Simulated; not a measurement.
# S8Tl3Au2P2N, a composed functional: a self-consistent calculation at fixed positions

Program: an electronic-structure code (development build), plane waves with its own PAW datasets. The cell is a crystal's, with a point defect. It was generated, and needn't be a real material.

## Input

Lengths are in Å, energies in eV and positions fractional. Keys for the starting density, mixing and convergence are left out.

```yaml
crystal:
  lattice:
    - [6.377843, 0.014109, 0.319509]
    - [0.014567, 6.815868, 0.128948]
    - [-0.154193, 0.176007, 8.77163]
  atoms:
    - { symbol: S, position: [0.867564, 0.479477, 0.203607] }
    - { symbol: S, position: [0.116417, 0.973788, 0.759855] }
    - { symbol: S, position: [0.151629, 0.498977, 0.766268] }
    - { symbol: S, position: [0.90713, 0.986115, 0.219176] }
    - { symbol: Tl, position: [0.465273, 0.228483, 0.164346] }
    - { symbol: Tl, position: [0.581277, 0.747443, 0.842441] }
    - { symbol: S, position: [0.30174, 0.246297, 0.530485] }
    - { symbol: S, position: [0.695184, 0.7734, 0.49123] }
    - { symbol: Au, position: [0.035047, 0.508745, 0.983435] }
    - { symbol: Au, position: [0.981735, 0.995303, 0.003456] }
    - { symbol: P, position: [0.278954, 0.243513, 0.714458] }
    - { symbol: P, position: [0.710789, 0.730975, 0.254333] }
    - { symbol: Tl, position: [0.772232, 0.260021, 0.550595] }
    - { symbol: "N", position: [0.199589, 0.775411, 0.466356] }
    - { symbol: S, position: [0.600058, 0.231819, 0.839352] }
    - { symbol: S, position: [0.467363, 0.756367, 0.17732] }
kpoints:
  mp_grid: { grid: [3, 3, 2], shift: [0.5, 0.0, 0.0] }
magnetization:
  spin_polarized: false
scf:
  occupations: { method: fermi_dirac }
  lower_state_search: "off"
hamiltonian:
  pseudopotentials: { kind: paw }
  xc:
    exchange: { pbe: { weight: 1.0, kappa: 0.537, mu: 0.2753 } }
    correlation: { pbe: { weight: 1.0, beta: 0.0446 } }
total_charge: -1
basis:
  ecutwfc: 420
```

## Result

- Free energy: -70251.6431 eV per cell, -4390.7277 eV per atom (its zero depends on the PAW datasets)
- Energy extrapolated to zero smearing: -70251.5024 eV per cell
- Valence electrons: 141
- k-points at the start of the run: 10
- Spin: not polarised

Electrons near each atom are the smooth valence density's integral over a sphere (radii in Å: S 1.32, Tl 1.40, Au 1.40, P 1.39, N 1.02). The spheres may overlap, only waves up to 11 Å⁻¹ are summed, and the values aren't ionic charges.

| Atom | Electrons |
|---|---|
| S 1 | 5.72 |
| S 2 | 5.50 |
| S 3 | 6.03 |
| S 4 | 6.15 |
| Tl 5 | 11.17 |
| Tl 6 | 11.16 |
| S 7 | 6.07 |
| S 8 | 5.29 |
| Au 9 | 18.35 |
| Au 10 | 18.43 |
| P 11 | 6.31 |
| P 12 | 6.11 |
| Tl 13 | 11.21 |
| N 14 | 4.12 |
| S 15 | 5.27 |
| S 16 | 5.86 |

Long-wave Fourier components of the smooth valence density, as its integral over the cell times exp(-iG·r), in electrons:

| h k l | d, Å | Re | Im |
|---|---|---|---|
| 0 0 1 | 8.764 | 28.9 | 4.55 |
| 0 1 0 | 6.812 | 2.70 | -4.46 |
| 1 0 0 | 6.382 | 16.1 | 8.59 |
| 0 1 1 | 5.482 | 1.63 | 4.36 |
| 0 1 -1 | 5.280 | -2.32 | 10.4 |
| 1 0 1 | 5.240 | 27.3 | -0.17 |
| 1 0 -1 | 5.082 | 12.6 | -5.59 |
| 1 1 0 | 4.667 | -3.25 | 5.26 |
| 1 -1 0 | 4.648 | 3.04 | 2.03 |
| 0 0 2 | 4.382 | 15.6 | -5.25 |
| 1 1 1 | 4.208 | -1.83 | 6.47 |
| 1 -1 -1 | 4.111 | 13.9 | 5.86 |
| 1 -1 1 | 4.101 | -3.21 | 1.96 |
| 1 1 -1 | 4.036 | -10.9 | 6.61 |

This state isn't known to be the ground state.
